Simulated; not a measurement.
# AuO2, r2SCAN: a self-consistent calculation at fixed positions

Program: an electronic-structure code (development build), plane waves with its own PAW datasets. The system is an isolated atom, molecule or cluster in a periodic box.

## Input

Lengths are in Å, energies in eV and positions fractional. Keys for the starting density, mixing and convergence are left out.

```yaml
crystal:
  lattice:
    - [12.097544, 0.0, 0.0]
    - [0.0, 12.726056, 0.0]
    - [0.0, 0.0, 13.516753]
  atoms:
    - { symbol: Au, position: [0.488762687, 0.566939467, 0.457439925] }
    - { symbol: O, position: [0.544440377, 0.433060533, 0.407727572] }
    - { symbol: O, position: [0.455559623, 0.548961826, 0.592272428] }
kpoints:
  mp_grid: { grid: [1, 1, 1], shift: [0.0, 0.0, 0.0] }
magnetization:
  spin_polarized: false
scf:
  occupations: { method: cold, width: 0.0198 }
  lower_state_search: "off"
hamiltonian:
  pseudopotentials: { kind: paw }
  xc: r2scan
basis:
  ecutwfc: 500
```

## Result

- Free energy: -14289.8848 eV per cell, -4763.2949 eV per atom (its zero depends on the PAW datasets)
- Energy extrapolated to zero smearing: -14289.8826 eV per cell
- Valence electrons: 31
- k-points at the start of the run: 1
- Spin: not polarised

Electrons near each atom are the smooth valence density's integral over a sphere (radii in Å: Au 1.40, O 0.95). The spheres may overlap, only waves up to 11 Å⁻¹ are summed, and the values aren't ionic charges.

| Atom | Electrons |
|---|---|
| Au 1 | 17.85 |
| O 2 | 5.35 |
| O 3 | 5.40 |

Long-wave Fourier components of the smooth valence density, as its integral over the cell times exp(-iG·r), in electrons:

| h k l | d, Å | Re | Im |
|---|---|---|---|
| 0 0 1 | 13.517 | -27.7 | -4.75 |
| 0 1 0 | 12.726 | -27.8 | 6.66 |
| 1 0 0 | 12.098 | -29.6 | -1.26 |
| 0 1 1 | 9.266 | 24.3 | -2.26 |
| 0 1 -1 | 9.266 | 25.2 | -10.4 |
| 1 0 1 | 9.014 | 27.9 | 5.77 |
| 1 0 -1 | 9.014 | 25.0 | -3.40 |
| 1 1 0 | 8.768 | 28.2 | -5.27 |
| 1 -1 0 | 8.768 | 24.9 | 7.63 |
| 1 1 1 | 7.356 | -26.1 | 0.87 |
| 1 1 -1 | 7.356 | -24.1 | 9.21 |
| 1 -1 1 | 7.356 | -24.0 | -11.0 |
| 1 -1 -1 | 7.356 | -20.5 | -3.52 |
| 0 0 2 | 6.758 | 19.0 | 8.48 |

This state isn't known to be the ground state.
